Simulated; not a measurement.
# Y3N3Mg3, PBE: a self-consistent calculation at fixed positions

Program: an electronic-structure code (development build), plane waves with its own PAW datasets. The cell is a known structure type with other elements put in, then strained and with its atoms displaced. It was generated, and needn't be a real material.

## Input

Lengths are in Å, energies in eV and positions fractional. Keys for the starting density, mixing and convergence are left out.

```yaml
crystal:
  lattice:
    - [3.587704, 6.013893, 0.045693]
    - [-3.533972, 5.982871, 0.010876]
    - [0.021174, 0.019862, 4.175006]
  atoms:
    - { symbol: "Y", position: [0.580795, 0.429416, 0.503764] }
    - { symbol: "Y", position: [0.428703, 0.989438, 0.497986] }
    - { symbol: "Y", position: [0.003972, 0.574804, 0.512859] }
    - { symbol: "N", position: [0.334086, 0.327878, 0.008584] }
    - { symbol: "N", position: [0.673784, 0.662193, 0.996338] }
    - { symbol: "N", position: [0.992923, 0.993783, 0.499442] }
    - { symbol: Mg, position: [0.248652, 0.75417, 0.008867] }
    - { symbol: Mg, position: [0.751967, 0.006481, 0.996779] }
    - { symbol: Mg, position: [0.986938, 0.242336, 0.99417] }
kpoints:
  mp_grid: { grid: [3, 3, 4], shift: [0.5, 0.5, 0.5] }
magnetization:
  spin_polarized: false
scf:
  occupations: { method: fermi_dirac }
  lower_state_search: "off"
hamiltonian:
  pseudopotentials: { kind: paw }
  xc: pbe
basis:
  ecutwfc: 420
```

## Result

- Free energy: -18467.4580 eV per cell, -2051.9398 eV per atom (its zero depends on the PAW datasets)
- Energy extrapolated to zero smearing: -18467.3045 eV per cell
- Valence electrons: 78
- k-points at the start of the run: 18
- Spin: not polarised

Electrons near each atom are the smooth valence density's integral over a sphere (radii in Å: Y 1.40, N 1.02, Mg 1.40). The spheres may overlap, only waves up to 11 Å⁻¹ are summed, and the values aren't ionic charges.

| Atom | Electrons |
|---|---|
| Y 1 | 8.80 |
| Y 2 | 8.78 |
| Y 3 | 8.77 |
| N 4 | 4.42 |
| N 5 | 4.45 |
| N 6 | 4.39 |
| Mg 7 | 8.92 |
| Mg 8 | 8.92 |
| Mg 9 | 8.92 |

Long-wave Fourier components of the smooth valence density, as its integral over the cell times exp(-iG·r), in electrons:

| h k l | d, Å | Re | Im |
|---|---|---|---|
| 1 0 0 | 6.147 | 2.41 | 1.29 |
| 0 1 0 | 6.100 | 2.60 | 0.46 |
| 1 1 0 | 5.998 | 3.81 | -0.47 |
| 0 0 1 | 4.175 | 7.11 | 0.53 |
| 1 -1 0 | 3.561 | -4.40 | 4.45 |
| 2 1 0 | 3.500 | -1.60 | -2.70 |
| 1 0 1 | 3.475 | 3.96 | 1.16 |
| 1 2 0 | 3.474 | -2.29 | 3.84 |
| 0 1 -1 | 3.451 | 5.02 | -0.68 |
| 1 1 1 | 3.442 | 5.74 | -0.46 |
| 0 1 1 | 3.439 | 5.59 | -1.58 |
| 1 0 -1 | 3.432 | 5.79 | -0.37 |
| 1 1 -1 | 3.411 | 5.48 | 0.62 |
| 2 0 0 | 3.074 | 3.91 | 1.14 |

This state isn't known to be the ground state.
